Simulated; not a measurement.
# Rh6Sn6Mg, a composed functional: a self-consistent calculation at fixed positions

Program: an electronic-structure code (development build), plane waves with its own PAW datasets. The cell is a known structure type with other elements put in, at an estimated volume. It was generated, and needn't be a real material.

## Input

Lengths are in Å, energies in eV and positions fractional. Keys for the starting density, mixing and convergence are left out.

```yaml
crystal:
  lattice:
    - [2.73925, 4.744519, 0.0]
    - [-2.73925, 4.744519, 0.0]
    - [0.0, 0.0, 8.698349]
  atoms:
    - { symbol: Rh, position: [0.5, 0.5, 0.2496] }
    - { symbol: Rh, position: [0.5, 0.0, 0.2496] }
    - { symbol: Rh, position: [0.0, 0.5, 0.2496] }
    - { symbol: Rh, position: [0.0, 0.5, 0.7504] }
    - { symbol: Rh, position: [0.5, 0.0, 0.7504] }
    - { symbol: Rh, position: [0.5, 0.5, 0.7504] }
    - { symbol: Sn, position: [0.3333, 0.3334, 0.0] }
    - { symbol: Sn, position: [0.6666, 0.6667, 0.0] }
    - { symbol: Mg, position: [0.0, 0.0, 0.0] }
    - { symbol: Sn, position: [0.0, 0.0, 0.3408] }
    - { symbol: Sn, position: [0.0, 0.0, 0.6592] }
    - { symbol: Sn, position: [0.3333, 0.3334, 0.5] }
    - { symbol: Sn, position: [0.6666, 0.6667, 0.5] }
kpoints:
  mp_grid: { grid: [4, 4, 2], shift: [0.0, 0.0, 0.5] }
magnetization:
  spin_polarized: false
scf:
  occupations: { method: methfessel_paxton, width: 0.0454 }
  lower_state_search: "off"
hamiltonian:
  pseudopotentials: { kind: paw }
  xc: { exchange: { rpbe: 0.45, slater: 0.55 }, correlation: pbe }
basis:
  ecutwfc: 420
```

## Result

- Free energy: -75277.8040 eV per cell, -5790.6003 eV per atom (its zero depends on the PAW datasets)
- Energy extrapolated to zero smearing: -75277.8030 eV per cell
- Valence electrons: 196
- k-points at the start of the run: 7
- Spin: not polarised

Electrons near each atom are the smooth valence density's integral over a sphere (radii in Å: Rh 1.40, Sn 1.40, Mg 1.40). The spheres may overlap, only waves up to 11 Å⁻¹ are summed, and the values aren't ionic charges.

| Atom | Electrons |
|---|---|
| Rh 1 | 16.45 |
| Rh 2 | 16.45 |
| Rh 3 | 16.45 |
| Rh 4 | 16.45 |
| Rh 5 | 16.45 |
| Rh 6 | 16.45 |
| Sn 7 | 12.52 |
| Sn 8 | 12.52 |
| Mg 9 | 8.78 |
| Sn 10 | 12.34 |
| Sn 11 | 12.34 |
| Sn 12 | 12.48 |
| Sn 13 | 12.48 |

Long-wave Fourier components of the smooth valence density, as its integral over the cell times exp(-iG·r), in electrons:

| h k l | d, Å | Re | Im |
|---|---|---|---|
| 0 0 1 | 8.698 | -4.33 | 0.00 |
| 0 1 0 | 4.745 | -19.7 | 0.01 |
| 1 0 0 | 4.745 | -19.7 | -0.01 |
| 1 1 0 | 4.745 | -19.7 | 0.00 |
| 0 0 2 | 4.349 | -39.9 | 0.00 |
| 0 1 1 | 4.165 | -3.15 | 0.00 |
| 0 1 -1 | 4.165 | -3.15 | 0.00 |
| 1 0 1 | 4.165 | -3.15 | 0.00 |
| 1 0 -1 | 4.165 | -3.15 | 0.00 |
| 1 1 1 | 4.165 | -3.15 | 0.00 |
| 1 1 -1 | 4.165 | -3.15 | 0.00 |
| 0 1 2 | 3.206 | 5.45 | 0.01 |
| 0 1 -2 | 3.206 | 5.45 | 0.01 |
| 1 0 2 | 3.206 | 5.45 | -0.01 |

This state isn't known to be the ground state.
